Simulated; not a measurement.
# Sm2H4, PBE: a self-consistent calculation at fixed positions

Program: an electronic-structure code (development build), plane waves with its own PAW datasets. The cell is strained, with displaced atoms. It was generated, and needn't be a real material.

## Input

Lengths are in Å, energies in eV and positions fractional. Keys for the starting density, mixing and convergence are left out.

```yaml
crystal:
  lattice:
    - [-2.730837, 0.060215, 2.727043]
    - [2.777182, -0.020174, 2.773388]
    - [-0.080389, 5.303211, 0.040041]
  atoms:
    - { symbol: Sm, position: [0.006719, 0.000362, 0.998307] }
    - { symbol: Sm, position: [0.493784, 0.504857, 0.491027] }
    - { symbol: H, position: [0.004482, 0.493764, 0.242913] }
    - { symbol: H, position: [0.497723, 0.014111, 0.748592] }
    - { symbol: H, position: [0.990685, 0.505695, 0.753136] }
    - { symbol: H, position: [0.486057, 0.009037, 0.254471] }
kpoints:
  mp_grid: { grid: [5, 5, 4], shift: [0.5, 0.0, 0.5] }
magnetization:
  spin_polarized: false
scf:
  occupations: { method: fermi_dirac }
  lower_state_search: "off"
hamiltonian:
  pseudopotentials: { kind: paw }
  xc: pbe
basis:
  ecutwfc: 420
```

## Result

- Free energy: -16547.1565 eV per cell, -2757.8594 eV per atom (its zero depends on the PAW datasets)
- Energy extrapolated to zero smearing: -16546.4376 eV per cell
- Valence electrons: 36
- k-points at the start of the run: 50
- Spin: not polarised

Electrons near each atom are the smooth valence density's integral over a sphere (radii in Å: Sm 1.40, H 0.66). The spheres may overlap, only waves up to 11 Å⁻¹ are summed, and the values aren't ionic charges.

| Atom | Electrons |
|---|---|
| Sm 1 | 13.66 |
| Sm 2 | 13.66 |
| H 3 | 0.68 |
| H 4 | 0.67 |
| H 5 | 0.67 |
| H 6 | 0.68 |

Long-wave Fourier components of the smooth valence density, as the integral over the cell of the density times exp(-iG·r), in electrons:

| h k l | d, Å | Re | Im |
|---|---|---|---|
| 0 0 1 | 5.301 | 0.05 | -0.58 |
| 0 1 0 | 3.925 | 0.00 | 0.17 |
| 1 0 0 | 3.858 | 0.00 | -0.94 |
| 0 1 -1 | 3.170 | 18.1 | -0.90 |
| 1 0 1 | 3.167 | 18.1 | 0.58 |
| 0 1 1 | 3.139 | 17.9 | 0.30 |
| 1 0 -1 | 3.073 | 17.9 | -0.61 |
| 1 -1 0 | 2.753 | 13.0 | 0.03 |
| 1 1 0 | 2.750 | 13.0 | -0.28 |
| 0 0 2 | 2.651 | 12.5 | 1.02 |
| 1 -1 1 | 2.474 | 0.12 | -1.09 |
| 1 1 1 | 2.456 | -0.07 | -0.68 |
| 1 1 -1 | 2.426 | 0.04 | -0.05 |
| 1 -1 -1 | 2.414 | -0.10 | -0.43 |

This state isn't known to be the ground state. Spin polarisation was switched off, and a magnetic state may lie much lower.
